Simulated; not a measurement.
# Cs4P6, RPBE with spin-orbit coupling: a self-consistent calculation at fixed positions

Program: an electronic-structure code (development build), plane waves with its own PAW datasets. The cell is a known structure type with other elements put in, at an estimated volume. It was generated, and needn't be a real material.

## Input

Lengths are in Å, energies in eV and positions fractional. Keys for the starting density, mixing and convergence are left out.

```yaml
crystal:
  lattice:
    - [-4.84341, 0.0, 4.526411]
    - [4.84341, 0.0, 4.526411]
    - [0.0, 7.349263, 4.526411]
  atoms:
    - { symbol: Cs, position: [0.718, 0.282, 0.0] }
    - { symbol: Cs, position: [0.282, 0.718, 0.0] }
    - { symbol: Cs, position: [0.75, 0.25, 0.5] }
    - { symbol: Cs, position: [0.25, 0.75, 0.5] }
    - { symbol: P, position: [0.1333, 0.1333, 0.147] }
    - { symbol: P, position: [0.2803, 0.2803, 0.853] }
    - { symbol: P, position: [0.8667, 0.8667, 0.853] }
    - { symbol: P, position: [0.7197, 0.7197, 0.147] }
    - { symbol: P, position: [0.8519, 0.8519, 0.2962] }
    - { symbol: P, position: [0.1481, 0.1481, 0.7038] }
kpoints:
  mp_grid: { grid: [3, 3, 3], shift: [0.5, 0.5, 0.5] }
magnetization:
  noncollinear: true
  spin_orbit: true
scf:
  occupations: { method: gaussian, width: 0.198 }
hamiltonian:
  pseudopotentials: { kind: paw_fr }
  xc: rpbe
basis:
  ecutwfc: 420
```

## Result

- Free energy: -27296.3654 eV per cell, -2729.6365 eV per atom (its zero depends on the PAW datasets)
- Energy extrapolated to zero smearing: -27296.3654 eV per cell
- Valence electrons: 66
- k-points at the start of the run: 27 (the crystal's symmetry wasn't imposed)
- Spin: spinor wavefunctions, with every site's spin moment under 0.01 μB

Electrons near each atom are the smooth valence density's integral over a sphere (radii in Å: Cs 1.40, P 1.39). The spheres may overlap, only waves up to 11 Å⁻¹ are summed, and the values aren't ionic charges.

| Atom | Electrons |
|---|---|
| Cs 1 | 6.74 |
| Cs 2 | 6.74 |
| Cs 3 | 6.72 |
| Cs 4 | 6.72 |
| P 5 | 4.73 |
| P 6 | 4.73 |
| P 7 | 4.73 |
| P 8 | 4.73 |
| P 9 | 4.71 |
| P 10 | 4.71 |

Long-wave Fourier components of the smooth valence density, as its integral over the cell times exp(-iG·r), in electrons:

| h k l | d, Å | Re | Im |
|---|---|---|---|
| 0 0 1 | 7.349 | 7.99 | 0.00 |
| 0 1 0 | 6.032 | 5.90 | 0.00 |
| 0 1 1 | 6.032 | 5.90 | 0.00 |
| 1 0 0 | 6.032 | 5.90 | 0.00 |
| 1 0 1 | 6.032 | 5.90 | 0.00 |
| 1 -1 0 | 4.843 | -1.25 | 0.00 |
| 1 1 1 | 4.526 | -4.83 | 0.00 |
| 1 -1 1 | 4.044 | 5.88 | 0.00 |
| 1 -1 -1 | 4.044 | 5.88 | 0.00 |
| 0 1 2 | 3.937 | -6.66 | 0.00 |
| 0 1 -1 | 3.937 | -6.66 | 0.00 |
| 1 0 2 | 3.937 | -6.66 | 0.00 |
| 1 0 -1 | 3.937 | -6.66 | 0.00 |
| 1 1 0 | 3.854 | 10.5 | 0.00 |

This state isn't known to be the ground state.
